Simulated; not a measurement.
# Ag2Gd2, PBE: a self-consistent calculation at fixed positions

Program: an electronic-structure code (development build), plane waves with its own PAW datasets. The cell matches entry 1509358 of the Crystallography Open Database, at 1.006 times its volume per atom.

## Input

Lengths are in Å, energies in eV and positions fractional. Keys for the starting density, mixing and convergence are left out.

```yaml
crystal:
  lattice:
    - [3.66779804, 3.66779804, 0.0]
    - [3.66779804, -3.66779804, 0.0]
    - [0.0, 0.0, 3.66779804]
  atoms:
    - { symbol: Ag, position: [0.0, 0.0, 0.0], spin: 0.0 }
    - { symbol: Ag, position: [0.5, 0.5, 0.0], spin: 0.0 }
    - { symbol: Gd, position: [0.0, 0.5, 0.5], spin: 7.0 }
    - { symbol: Gd, position: [0.5, 0.0, 0.5], spin: -7.0 }
kpoints:
  mp_grid: { grid: [4, 4, 5], shift: [0.0, 0.0, 0.5] }
magnetization:
  spin_polarized: true
scf:
  occupations: { method: fermi_dirac }
hamiltonian:
  pseudopotentials: { kind: paw }
  xc: pbe
basis:
  ecutwfc: 420
```

## Result

- Free energy: -33846.9101 eV per cell, -8461.7275 eV per atom (its zero depends on the PAW datasets)
- Energy extrapolated to zero smearing: -33846.8362 eV per cell
- Valence electrons: 74
- k-points at the start of the run: 18
- Spin: collinear
- Total spin moment of the cell: about 0.0 μB

Electrons near each atom are the smooth valence density's integral over a sphere (radii in Å: Ag 1.40, Gd 1.40). The spheres may overlap, only waves up to 11 Å⁻¹ are summed, and the values aren't ionic charges. The spin moments are the program's own, from other spheres that don't overlap.

| Atom | Electrons | Spin moment, μB |
|---|---|---|
| Ag 1 | 18.12 | 0.00 |
| Ag 2 | 18.12 | 0.00 |
| Gd 3 | 15.68 | 7.02 |
| Gd 4 | 15.68 | -7.02 |

Long-wave Fourier components of the smooth valence density, as its integral over the cell times exp(-iG·r), in electrons:

| h k l | d, Å | Re | Im |
|---|---|---|---|
| 1 -1 0 | 3.668 | 4.54 | 0.00 |
| 0 0 1 | 3.668 | 4.54 | 0.00 |
| 1 1 0 | 3.668 | 4.54 | 0.00 |
| 0 2 0 | 2.594 | 40.5 | 0.00 |
| 1 1 1 | 2.594 | 40.4 | 0.00 |
| 1 1 -1 | 2.594 | 40.4 | 0.00 |
| 1 -1 1 | 2.594 | 40.4 | 0.00 |
| 1 -1 -1 | 2.594 | 40.4 | 0.00 |
| 2 0 0 | 2.594 | 40.5 | 0.00 |
| 0 2 1 | 2.118 | 3.44 | 0.00 |
| 0 2 -1 | 2.118 | 3.44 | 0.00 |
| 2 0 1 | 2.118 | 3.44 | 0.00 |
| 2 0 -1 | 2.118 | 3.44 | 0.00 |
| 2 -2 0 | 1.834 | 25.9 | 0.00 |

This state isn't known to be the ground state.
